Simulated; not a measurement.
# Se4Y4F4, a composed functional: a self-consistent calculation at fixed positions

Program: an electronic-structure code (development build), plane waves with its own PAW datasets. The cell is strained, with displaced atoms. It was generated, and needn't be a real material.

## Input

Lengths are in Å, energies in eV and positions fractional. Keys for the starting density, mixing and convergence are left out.

```yaml
crystal:
  lattice:
    - [10.040989, 0.128945, -0.018013]
    - [0.082139, 6.464745, -0.103355]
    - [-0.007415, -0.066786, 4.041607]
  atoms:
    - { symbol: Se, position: [0.398094, 0.245867, 0.252587] }
    - { symbol: Se, position: [0.570479, 0.750185, 0.765008] }
    - { symbol: Se, position: [0.906777, 0.270486, 0.278178] }
    - { symbol: Se, position: [0.105329, 0.716474, 0.771909] }
    - { symbol: "Y", position: [0.152384, 0.031913, 0.267969] }
    - { symbol: "Y", position: [0.847838, 0.984645, 0.767106] }
    - { symbol: "Y", position: [0.645083, 0.43791, 0.24188] }
    - { symbol: "Y", position: [0.33993, 0.51008, 0.735968] }
    - { symbol: F, position: [0.460738, 0.079299, 0.733904] }
    - { symbol: F, position: [0.536755, 0.883095, 0.241284] }
    - { symbol: F, position: [0.981003, 0.395998, 0.757948] }
    - { symbol: F, position: [0.026809, 0.584477, 0.23021] }
kpoints:
  mp_grid: { grid: [2, 3, 5], shift: [0.0, 0.5, 0.5] }
magnetization:
  spin_polarized: false
scf:
  occupations: { method: fermi_dirac }
  lower_state_search: "off"
hamiltonian:
  pseudopotentials: { kind: paw }
  xc: { exchange: { rpbe: 0.41, slater: 0.59 }, correlation: pbe }
basis:
  ecutwfc: 420
```

## Result

- Free energy: -39835.2235 eV per cell, -3319.6020 eV per atom (its zero depends on the PAW datasets)
- Energy extrapolated to zero smearing: -39835.1603 eV per cell
- Valence electrons: 136
- k-points at the start of the run: 16
- Spin: not polarised

Electrons near each atom are the smooth valence density's integral over a sphere (radii in Å: Se 1.40, Y 1.40, F 0.96). The spheres may overlap, only waves up to 11 Å⁻¹ are summed, and the values aren't ionic charges.

| Atom | Electrons |
|---|---|
| Se 1 | 15.17 |
| Se 2 | 15.01 |
| Se 3 | 15.08 |
| Se 4 | 15.03 |
| Y 5 | 8.77 |
| Y 6 | 8.75 |
| Y 7 | 8.80 |
| Y 8 | 8.96 |
| F 9 | 6.62 |
| F 10 | 6.63 |
| F 11 | 6.63 |
| F 12 | 6.63 |

Long-wave Fourier components of the smooth valence density, as its integral over the cell times exp(-iG·r), in electrons:

| h k l | d, Å | Re | Im |
|---|---|---|---|
| 1 0 0 | 10.039 | -1.04 | -4.59 |
| 0 1 0 | 6.461 | -4.39 | -3.38 |
| 1 1 0 | 5.497 | -4.42 | -1.24 |
| 1 -1 0 | 5.371 | -8.64 | 4.56 |
| 2 0 0 | 5.019 | 34.7 | 1.03 |
| 0 0 1 | 4.040 | 0.98 | 0.04 |
| 2 1 0 | 4.013 | 44.2 | 6.24 |
| 2 -1 0 | 3.916 | -48.0 | -1.07 |
| 1 0 -1 | 3.752 | -2.74 | 1.51 |
| 1 0 1 | 3.744 | 2.86 | -0.70 |
| 0 1 -1 | 3.477 | 37.1 | 6.19 |
| 0 1 1 | 3.377 | -38.4 | 5.08 |
| 3 0 0 | 3.346 | -3.97 | 1.76 |
| 1 1 -1 | 3.302 | 14.0 | 1.67 |

This state isn't known to be the ground state.
